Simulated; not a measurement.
# HGeGaCa, LDA with spin-orbit coupling: a self-consistent calculation at fixed positions

Program: an electronic-structure code (development build), plane waves with its own PAW datasets. The cell is a known structure type with other elements put in, at an estimated volume. It was generated, and needn't be a real material.

## Input

Lengths are in Å, energies in eV and positions fractional. Keys for the starting density, mixing and convergence are left out.

```yaml
crystal:
  lattice:
    - [2.095822, 3.630066, 0.0]
    - [-2.095822, 3.630066, 0.0]
    - [0.0, 0.0, 4.748625]
  atoms:
    - { symbol: H, position: [0.6667, 0.6666, 0.964] }
    - { symbol: Ge, position: [0.3333, 0.3334, 0.4465] }
    - { symbol: Ga, position: [0.6667, 0.6666, 0.6164] }
    - { symbol: Ca, position: [0.0, 0.0, 0.0] }
kpoints:
  mp_grid: { grid: [5, 5, 4], shift: [0.0, 0.0, 0.0] }
magnetization:
  noncollinear: true
  spin_orbit: true
scf:
  occupations: { method: fermi_dirac }
hamiltonian:
  pseudopotentials: { kind: paw_fr }
  xc: lda
basis:
  ecutwfc: 420
```

## Result

- Free energy: -9712.9525 eV per cell, -2428.2381 eV per atom (its zero depends on the PAW datasets)
- Energy extrapolated to zero smearing: -9712.9494 eV per cell
- Valence electrons: 38
- k-points at the start of the run: 33
- Spin: spinor wavefunctions, with every site's spin moment under 0.01 μB

Electrons near each atom are the smooth valence density's integral over a sphere (radii in Å: H 0.66, Ge 1.40, Ga 1.40, Ca 1.40). The spheres may overlap, only waves up to 11 Å⁻¹ are summed, and the values aren't ionic charges.

| Atom | Electrons |
|---|---|
| H 1 | 0.67 |
| Ge 2 | 13.01 |
| Ga 3 | 12.32 |
| Ca 4 | 8.44 |

Long-wave Fourier components of the smooth valence density, as its integral over the cell times exp(-iG·r), in electrons:

| h k l | d, Å | Re | Im |
|---|---|---|---|
| 0 0 1 | 4.749 | -11.0 | 3.64 |
| 0 1 0 | 3.630 | -4.36 | 0.00 |
| 1 0 0 | 3.630 | -4.35 | 0.00 |
| 1 1 0 | 3.630 | -4.35 | 0.00 |
| 0 1 1 | 2.884 | 4.84 | 1.10 |
| 0 1 -1 | 2.884 | 20.8 | 4.02 |
| 1 0 1 | 2.884 | 4.83 | 1.10 |
| 1 0 -1 | 2.884 | 20.8 | 4.02 |
| 1 1 1 | 2.884 | 20.8 | -4.02 |
| 1 1 -1 | 2.884 | 4.83 | -1.10 |
| 0 0 2 | 2.374 | 12.3 | -2.43 |
| 1 2 0 | 2.096 | 19.0 | 0.00 |
| 1 -1 0 | 2.096 | 19.0 | 0.00 |
| 2 1 0 | 2.096 | 19.0 | 0.00 |

This state isn't known to be the ground state.
